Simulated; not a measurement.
# Ge2Li2O6, a composed functional: a self-consistent calculation at fixed positions

Program: an electronic-structure code (development build), plane waves with its own PAW datasets. The cell is a known structure type with other elements put in, at an estimated volume. It was generated, and needn't be a real material.

## Input

Lengths are in Å, energies in eV and positions fractional. Keys for the starting density, mixing and convergence are left out.

```yaml
crystal:
  lattice:
    - [2.345279, 4.062142, 0.0]
    - [-2.345279, 4.062142, 0.0]
    - [0.0, -2.708095, 4.62097]
  atoms:
    - { symbol: Ge, position: [0.3386, 0.3386, 0.0158] }
    - { symbol: Ge, position: [0.6614, 0.6614, 0.9842] }
    - { symbol: Li, position: [0.139, 0.139, 0.417] }
    - { symbol: Li, position: [0.861, 0.861, 0.583] }
    - { symbol: O, position: [0.2987, 0.5477, 0.7821] }
    - { symbol: O, position: [0.9357, 0.2987, 0.7821] }
    - { symbol: O, position: [0.5477, 0.9357, 0.7821] }
    - { symbol: O, position: [0.7013, 0.4523, 0.2179] }
    - { symbol: O, position: [0.0643, 0.7013, 0.2179] }
    - { symbol: O, position: [0.4523, 0.0643, 0.2179] }
kpoints:
  mp_grid: { grid: [3, 3, 3], shift: [0, 0, 0] }
magnetization:
  spin_polarized: false
scf:
  occupations: { method: fermi_dirac }
hamiltonian:
  pseudopotentials: { kind: paw }
  xc:
    exchange: pbe
    correlation: pbe
    exx: [{ coeff: 0.244, omega: 0.823 }, { coeff: 0.083 }]
basis:
  ecutwfc: 420
```

## Result

The hybrid ran on the mesh above. Its free energy and density were then corrected to a 5×5×4 mesh, by adding the change that a PBE run showed between the two meshes.

- Free energy: -12400.0562 eV per cell, -1240.0056 eV per atom (its zero depends on the PAW datasets)
- Valence electrons: 70
- k-points at the start of the run: 6
- Spin: not polarised

Electrons near each atom are the smooth valence density's integral over a sphere (radii in Å: Ge 1.40, Li 1.40, O 0.95). The spheres may overlap, only waves up to 11 Å⁻¹ are summed, and the values aren't ionic charges.

| Atom | Electrons |
|---|---|
| Ge 1 | 16.08 |
| Ge 2 | 16.08 |
| Li 3 | 3.46 |
| Li 4 | 3.46 |
| O 5 | 5.83 |
| O 6 | 5.83 |
| O 7 | 5.83 |
| O 8 | 5.83 |
| O 9 | 5.83 |
| O 10 | 5.83 |

Long-wave Fourier components of the smooth valence density, as its integral over the cell times exp(-iG·r), in electrons:

| h k l | d, Å | Re | Im |
|---|---|---|---|
| 0 0 1 | 4.621 | 25.2 | 0.00 |
| 1 0 0 | 3.898 | -12.0 | 0.00 |
| 1 1 -1 | 3.898 | -12.0 | 0.00 |
| 0 1 0 | 3.898 | -12.0 | 0.00 |
| 1 0 -1 | 3.505 | -12.9 | 0.00 |
| 0 1 -1 | 3.505 | -12.9 | 0.00 |
| 1 1 0 | 3.505 | -12.9 | 0.00 |
| 1 0 1 | 2.636 | -12.5 | 0.00 |
| 1 1 -2 | 2.636 | -12.5 | 0.00 |
| 0 1 1 | 2.636 | -12.5 | 0.00 |
| 2 1 -1 | 2.345 | 9.33 | 0.00 |
| 1 2 -1 | 2.345 | 9.33 | 0.00 |
| 1 -1 0 | 2.345 | 9.33 | 0.00 |
| 0 0 2 | 2.311 | -2.30 | 0.00 |

This state isn't known to be the ground state.
